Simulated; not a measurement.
# Al4La2, PBE: a self-consistent calculation at fixed positions

Program: an electronic-structure code (development build), plane waves with its own PAW datasets. The cell is a known structure type with other elements put in, then strained and with its atoms displaced. It was generated, and needn't be a real material.

## Input

Lengths are in Å, energies in eV and positions fractional. Keys for the starting density, mixing and convergence are left out.

```yaml
crystal:
  lattice:
    - [-0.012674, 3.831087, 3.795246]
    - [3.769456, 0.006458, 3.776114]
    - [3.822727, 3.865226, -0.046813]
  atoms:
    - { symbol: Al, position: [0.665178, 0.639045, 0.579944] }
    - { symbol: Al, position: [0.091016, 0.667853, 0.568354] }
    - { symbol: Al, position: [0.596321, 0.611233, 0.140888] }
    - { symbol: Al, position: [0.610859, 0.12684, 0.588842] }
    - { symbol: La, position: [0.965653, 0.003666, 0.028673] }
    - { symbol: La, position: [0.225196, 0.237796, 0.327095] }
kpoints:
  mp_grid: { grid: [4, 4, 4], shift: [0.0, 0.0, 0.0] }
magnetization:
  spin_polarized: false
scf:
  occupations: { method: fermi_dirac }
  lower_state_search: "off"
hamiltonian:
  pseudopotentials: { kind: paw }
  xc: pbe
basis:
  ecutwfc: 420
```

## Result

- Free energy: -14649.6911 eV per cell, -2441.6152 eV per atom (its zero depends on the PAW datasets)
- Energy extrapolated to zero smearing: -14649.6321 eV per cell
- Valence electrons: 34
- k-points at the start of the run: 36
- Spin: not polarised

Electrons near each atom are the smooth valence density's integral over a sphere (radii in Å: Al 1.40, La 1.40). The spheres may overlap, only waves up to 11 Å⁻¹ are summed, and the values aren't ionic charges.

| Atom | Electrons |
|---|---|
| Al 1 | 2.55 |
| Al 2 | 2.57 |
| Al 3 | 2.38 |
| Al 4 | 2.51 |
| La 5 | 8.56 |
| La 6 | 8.62 |

Long-wave Fourier components of the smooth valence density, as its integral over the cell times exp(-iG·r), in electrons:

| h k l | d, Å | Re | Im |
|---|---|---|---|
| 0 0 1 | 4.461 | 0.34 | -6.30 |
| 1 0 0 | 4.409 | 5.74 | -2.87 |
| 1 1 1 | 4.388 | 7.30 | 3.65 |
| 0 1 0 | 4.379 | 5.40 | -4.47 |
| 1 0 1 | 3.845 | -0.03 | 1.96 |
| 1 1 0 | 3.809 | -0.07 | -0.09 |
| 0 1 1 | 3.802 | 0.46 | 1.12 |
| 1 1 2 | 2.718 | 5.49 | -2.46 |
| 0 1 -1 | 2.715 | 5.92 | 1.95 |
| 1 0 -1 | 2.714 | 5.59 | 2.93 |
| 2 1 1 | 2.696 | 6.38 | 0.62 |
| 1 -1 0 | 2.689 | 6.34 | 0.80 |
| 1 2 1 | 2.668 | 6.23 | -0.53 |
| 1 0 2 | 2.329 | 4.04 | 1.35 |

This state isn't known to be the ground state.
